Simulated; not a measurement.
# Pt3NbS4, PBE with spin-orbit coupling: a self-consistent calculation at fixed positions

Program: an electronic-structure code (development build), plane waves with its own PAW datasets. The cell is a known structure type with other elements put in, at an estimated volume. It was generated, and needn't be a real material.

## Input

Lengths are in Å, energies in eV and positions fractional. Keys for the starting density, mixing and convergence are left out.

```yaml
crystal:
  lattice:
    - [5.525311, 0.0, 0.0]
    - [0.0, 5.525311, 0.0]
    - [0.0, 0.0, 5.525311]
  atoms:
    - { symbol: Pt, position: [0.5, 0.0, 0.0] }
    - { symbol: Pt, position: [0.0, 0.5, 0.0] }
    - { symbol: Pt, position: [0.0, 0.0, 0.5] }
    - { symbol: Nb, position: [0.0, 0.0, 0.0] }
    - { symbol: S, position: [0.2426, 0.2426, 0.2426] }
    - { symbol: S, position: [0.2426, 0.7574, 0.7574] }
    - { symbol: S, position: [0.7574, 0.7574, 0.2426] }
    - { symbol: S, position: [0.7574, 0.2426, 0.7574] }
kpoints:
  mp_grid: { grid: [3, 3, 3], shift: [0.0, 0.0, 0.0] }
magnetization:
  noncollinear: true
  spin_orbit: true
scf:
  occupations: { method: methfessel_paxton, width: 0.0504 }
hamiltonian:
  pseudopotentials: { kind: paw_fr }
  xc: pbe
basis:
  ecutwfc: 420
```

## Result

- Free energy: -45837.0302 eV per cell, -5729.6288 eV per atom (its zero depends on the PAW datasets)
- Energy extrapolated to zero smearing: -45837.0299 eV per cell
- Valence electrons: 91
- k-points at the start of the run: 4
- Spin: spinor wavefunctions, with every site's spin moment under 0.01 μB

Electrons near each atom are the smooth valence density's integral over a sphere (radii in Å: Pt 1.40, Nb 1.40, S 1.32). The spheres may overlap, only waves up to 11 Å⁻¹ are summed, and the values aren't ionic charges.

| Atom | Electrons |
|---|---|
| Pt 1 | 17.21 |
| Pt 2 | 17.21 |
| Pt 3 | 17.21 |
| Nb 4 | 12.02 |
| S 5 | 5.65 |
| S 6 | 5.65 |
| S 7 | 5.65 |
| S 8 | 5.65 |

Long-wave Fourier components of the smooth valence density, as its integral over the cell times exp(-iG·r), in electrons:

| h k l | d, Å | Re | Im |
|---|---|---|---|
| 0 0 1 | 5.525 | 26.6 | 0.00 |
| 0 1 0 | 5.525 | 26.6 | 0.00 |
| 1 0 0 | 5.525 | 26.6 | 0.00 |
| 0 1 1 | 3.907 | -4.45 | 0.00 |
| 0 1 -1 | 3.907 | -4.45 | 0.00 |
| 1 0 1 | 3.907 | -4.45 | 0.00 |
| 1 0 -1 | 3.907 | -4.45 | 0.00 |
| 1 1 0 | 3.907 | -4.45 | 0.00 |
| 1 -1 0 | 3.907 | -4.45 | 0.00 |
| 1 1 1 | 3.190 | -27.0 | 11.2 |
| 1 1 -1 | 3.190 | -27.0 | -11.2 |
| 1 -1 1 | 3.190 | -27.0 | -11.2 |
| 1 -1 -1 | 3.190 | -27.0 | 11.2 |
| 0 0 2 | 2.763 | 27.3 | 0.00 |

This state isn't known to be the ground state.
